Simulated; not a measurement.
# Bi, a composed functional: a self-consistent calculation at fixed positions

Program: an electronic-structure code (development build), plane waves with its own PAW datasets. The cell is a known structure type with other elements put in, at an estimated volume. It was generated, and needn't be a real material.

## Input

Lengths are in Å, energies in eV and positions fractional. Keys for the starting density, mixing and convergence are left out.

```yaml
crystal:
  lattice:
    - [-2.033845, 2.033845, 2.033845]
    - [2.033845, -2.033845, 2.033845]
    - [2.033845, 2.033845, -2.033845]
  atoms:
    - { symbol: Bi, position: [0.0, 0.0, 0.0] }
kpoints:
  mp_grid: { grid: [4, 4, 4], shift: [0, 0, 0] }
magnetization:
  spin_polarized: false
scf:
  occupations: { method: fermi_dirac }
hamiltonian:
  pseudopotentials: { kind: paw }
  xc:
    exchange: hjs_pbesol
    correlation: pbesol
    exx: { coeff: 0.331, omega: 0.275 }
basis:
  ecutwfc: 420
```

## Result

The hybrid ran on the mesh above. Its free energy and density were then corrected to a 6×6×6 mesh, by adding the change that a PBEsol run showed between the two meshes.

- Free energy: -12299.0458 eV per cell, -12299.0458 eV per atom (its zero depends on the PAW datasets)
- Valence electrons: 15
- k-points at the start of the run: 8
- Spin: not polarised

Electrons near each atom are the smooth valence density's integral over a sphere (radii in Å: Bi 1.40). The spheres may overlap, only waves up to 11 Å⁻¹ are summed, and the values aren't ionic charges.

| Atom | Electrons |
|---|---|
| Bi 1 | 12.66 |

Long-wave Fourier components of the smooth valence density, as its integral over the cell times exp(-iG·r), in electrons:

| h k l | d, Å | Re | Im |
|---|---|---|---|
| 0 0 1 | 2.876 | 7.47 | 0.00 |
| 0 1 0 | 2.876 | 7.47 | 0.00 |
| 0 1 -1 | 2.876 | 7.47 | 0.00 |
| 1 0 0 | 2.876 | 7.47 | 0.00 |
| 1 0 -1 | 2.876 | 7.47 | 0.00 |
| 1 -1 0 | 2.876 | 7.47 | 0.00 |
| 1 1 -1 | 2.034 | 4.52 | 0.00 |
| 1 -1 1 | 2.034 | 4.52 | 0.00 |
| 1 -1 -1 | 2.034 | 4.52 | 0.00 |
| 0 1 1 | 1.661 | 2.96 | 0.00 |
| 0 1 -2 | 1.661 | 2.96 | 0.00 |
| 0 2 -1 | 1.661 | 2.96 | 0.00 |
| 1 0 1 | 1.661 | 2.96 | 0.00 |
| 1 0 -2 | 1.661 | 2.96 | 0.00 |

This state isn't known to be the ground state.
